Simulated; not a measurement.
# Be2Tl2, PBE0: a self-consistent calculation at fixed positions

Program: an electronic-structure code (development build), plane waves with its own PAW datasets. The cell is a known structure type with other elements put in, at an estimated volume. It was generated, and needn't be a real material.

## Input

Lengths are in Å, energies in eV and positions fractional. Keys for the starting density, mixing and convergence are left out.

```yaml
crystal:
  lattice:
    - [1.755251, 3.040197, 0.0]
    - [-3.510515, 0.0, 0.0]
    - [0.0, 0.0, 9.338793]
  atoms:
    - { symbol: Be, position: [0.66667, 0.33334, 0.25] }
    - { symbol: Be, position: [0.33333, 0.66667, 0.75] }
    - { symbol: Tl, position: [0.66667, 0.33334, 0.75] }
    - { symbol: Tl, position: [0.33333, 0.66667, 0.25] }
kpoints:
  mp_grid: { grid: [4, 4, 1], shift: [0, 0, 0] }
magnetization:
  spin_polarized: false
scf:
  occupations: { method: cold, width: 0.0494 }
hamiltonian:
  pseudopotentials: { kind: paw }
  xc: pbe0
basis:
  ecutwfc: 420
```

## Result

The hybrid ran on the mesh above. Its free energy and density were then corrected to a 6×6×2 mesh, by adding the change that a PBE run showed between the two meshes.

- Free energy: -23065.6585 eV per cell, -5766.4146 eV per atom (its zero depends on the PAW datasets)
- Valence electrons: 30
- k-points at the start of the run: 4
- Spin: not polarised

Electrons near each atom are the smooth valence density's integral over a sphere (radii in Å: Be 1.31, Tl 1.40). The spheres may overlap, only waves up to 11 Å⁻¹ are summed, and the values aren't ionic charges.

| Atom | Electrons |
|---|---|
| Be 1 | 3.06 |
| Be 2 | 3.06 |
| Tl 3 | 11.80 |
| Tl 4 | 11.80 |

Long-wave Fourier components of the smooth valence density, as its integral over the cell times exp(-iG·r), in electrons:

| h k l | d, Å | Re | Im |
|---|---|---|---|
| 0 0 2 | 4.669 | -22.0 | 0.00 |
| 1 -1 0 | 3.040 | -7.41 | 0.00 |
| 0 1 0 | 3.040 | -7.41 | 0.00 |
| 1 0 0 | 3.040 | -7.41 | 0.00 |
| 0 1 1 | 2.891 | 10.4 | 0.00 |
| 0 1 -1 | 2.891 | -10.4 | 0.00 |
| 1 -1 1 | 2.891 | 10.4 | 0.00 |
| 1 -1 -1 | 2.891 | -10.4 | 0.00 |
| 1 0 1 | 2.891 | -10.4 | 0.00 |
| 1 0 -1 | 2.891 | 10.4 | 0.00 |
| 0 1 2 | 2.548 | 5.95 | 0.00 |
| 0 1 -2 | 2.548 | 5.95 | 0.00 |
| 1 -1 2 | 2.548 | 5.95 | 0.00 |
| 1 -1 -2 | 2.548 | 5.95 | 0.00 |

This state isn't known to be the ground state.
